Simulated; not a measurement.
# O3, r2SCAN: a self-consistent calculation at fixed positions

Program: an electronic-structure code (development build), plane waves with its own PAW datasets. The system is an isolated atom, molecule or cluster in a periodic box.

## Input

Lengths are in Å, energies in eV and positions fractional. Keys for the starting density, mixing and convergence are left out.

```yaml
crystal:
  lattice:
    - [8.014569, 0.0, 0.0]
    - [0.0, 9.02163, 0.0]
    - [0.0, 0.0, 7.62244]
  atoms:
    - { symbol: O, position: [0.5086574, 0.499617191, 0.502385656] }
    - { symbol: O, position: [0.554585043, 0.604305573, 0.46832885] }
    - { symbol: O, position: [0.445414957, 0.395694427, 0.53167115] }
kpoints:
  mp_grid: { grid: [1, 1, 1], shift: [0.0, 0.0, 0.0] }
magnetization:
  spin_polarized: false
scf:
  occupations: { method: gaussian, width: 0.0611 }
  lower_state_search: "off"
hamiltonian:
  pseudopotentials: { kind: paw }
  xc: r2scan
basis:
  ecutwfc: 500
```

## Result

- Free energy: -1688.5743 eV per cell, -562.8581 eV per atom (its zero depends on the PAW datasets)
- Energy extrapolated to zero smearing: -1688.5437 eV per cell
- Valence electrons: 18
- k-points at the start of the run: 1
- Spin: not polarised

Electrons near each atom are the smooth valence density's integral over a sphere (radii in Å: O 0.95). The spheres may overlap, only waves up to 11 Å⁻¹ are summed, and the values aren't ionic charges.

| Atom | Electrons |
|---|---|
| O 1 | 7.62 |
| O 2 | 6.68 |
| O 3 | 6.49 |

Long-wave Fourier components of the smooth valence density, as its integral over the cell times exp(-iG·r), in electrons:

| h k l | d, Å | Re | Im |
|---|---|---|---|
| 0 1 0 | 9.022 | -14.8 | -0.02 |
| 1 0 0 | 8.015 | -16.4 | 0.28 |
| 0 0 1 | 7.622 | -16.8 | 0.08 |
| 1 1 0 | 5.992 | 11.1 | -0.26 |
| 1 -1 0 | 5.992 | 15.8 | -0.29 |
| 0 1 1 | 5.822 | 15.2 | -0.06 |
| 0 1 -1 | 5.822 | 12.4 | 0.10 |
| 1 0 1 | 5.523 | 16.0 | -0.35 |
| 1 0 -1 | 5.523 | 14.6 | -0.20 |
| 1 1 1 | 4.711 | -12.3 | 0.34 |
| 1 1 -1 | 4.711 | -8.63 | 0.17 |
| 1 -1 1 | 4.711 | -14.1 | 0.37 |
| 1 -1 -1 | 4.711 | -15.5 | 0.21 |
| 0 2 0 | 4.511 | 7.36 | 0.06 |

This state isn't known to be the ground state.
